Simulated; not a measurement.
# Er2Rh4, PBE: a self-consistent calculation at fixed positions

Program: an electronic-structure code (development build), plane waves with its own PAW datasets. The cell is a slab in vacuum. It was generated, and needn't be a real material.

## Input

Lengths are in Å, energies in eV and positions fractional. Keys for the starting density, mixing and convergence are left out.

```yaml
crystal:
  lattice:
    - [5.420328, 0.0, 0.0]
    - [2.940589, 4.786204, 0.0]
    - [0.0, 0.0, 11.957955]
  atoms:
    - { symbol: Er, position: [0.065963, 0.034418, 0.057454] }
    - { symbol: Er, position: [0.391577, 0.438969, 0.195387] }
    - { symbol: Rh, position: [0.929287, 0.874794, 0.292061] }
    - { symbol: Rh, position: [0.874783, 0.399245, 0.306188] }
    - { symbol: Rh, position: [0.409573, 0.855645, 0.313461] }
    - { symbol: Rh, position: [0.70066, 0.688516, 0.112355] }
kpoints:
  mp_grid: { grid: [4, 4, 1], shift: [0.5, 0.0, 0.0] }
magnetization:
  spin_polarized: false
scf:
  occupations: { method: gaussian, width: 0.2703 }
  lower_state_search: "off"
hamiltonian:
  pseudopotentials: { kind: paw }
  xc: pbe
basis:
  ecutwfc: 420
```

## Result

- Free energy: -49780.7758 eV per cell, -8296.7960 eV per atom (its zero depends on the PAW datasets)
- Energy extrapolated to zero smearing: -49779.9922 eV per cell
- Valence electrons: 112
- k-points at the start of the run: 8
- Spin: not polarised

Electrons near each atom are the smooth valence density's integral over a sphere (radii in Å: Er 1.40, Rh 1.40). The spheres may overlap, only waves up to 11 Å⁻¹ are summed, and the values aren't ionic charges.

| Atom | Electrons |
|---|---|
| Er 1 | 19.90 |
| Er 2 | 20.07 |
| Rh 3 | 16.10 |
| Rh 4 | 16.08 |
| Rh 5 | 16.11 |
| Rh 6 | 16.05 |

Long-wave Fourier components of the smooth valence density, as the integral over the cell of the density times exp(-iG·r), in electrons:

| h k l | d, Å | Re | Im |
|---|---|---|---|
| 0 0 1 | 11.958 | 23.1 | -84.8 |
| 0 0 2 | 5.979 | -33.0 | -12.1 |
| 1 1 0 | 4.813 | 13.9 | -18.4 |
| 0 1 0 | 4.786 | 2.64 | 15.1 |
| 1 0 0 | 4.618 | 8.71 | 3.05 |
| 1 1 1 | 4.465 | 0.65 | -12.5 |
| 1 1 -1 | 4.465 | 15.8 | 2.99 |
| 0 1 1 | 4.444 | 16.9 | 5.94 |
| 0 1 -1 | 4.444 | -7.63 | -5.89 |
| 1 0 1 | 4.308 | 8.40 | -2.89 |
| 1 0 -1 | 4.308 | 1.86 | -2.00 |
| 0 0 3 | 3.986 | 18.9 | 2.90 |
| 1 1 2 | 3.749 | 6.37 | -16.1 |
| 1 1 -2 | 3.749 | -4.71 | -7.28 |

This state isn't known to be the ground state. Spin polarisation was switched off, and a magnetic state may lie much lower.
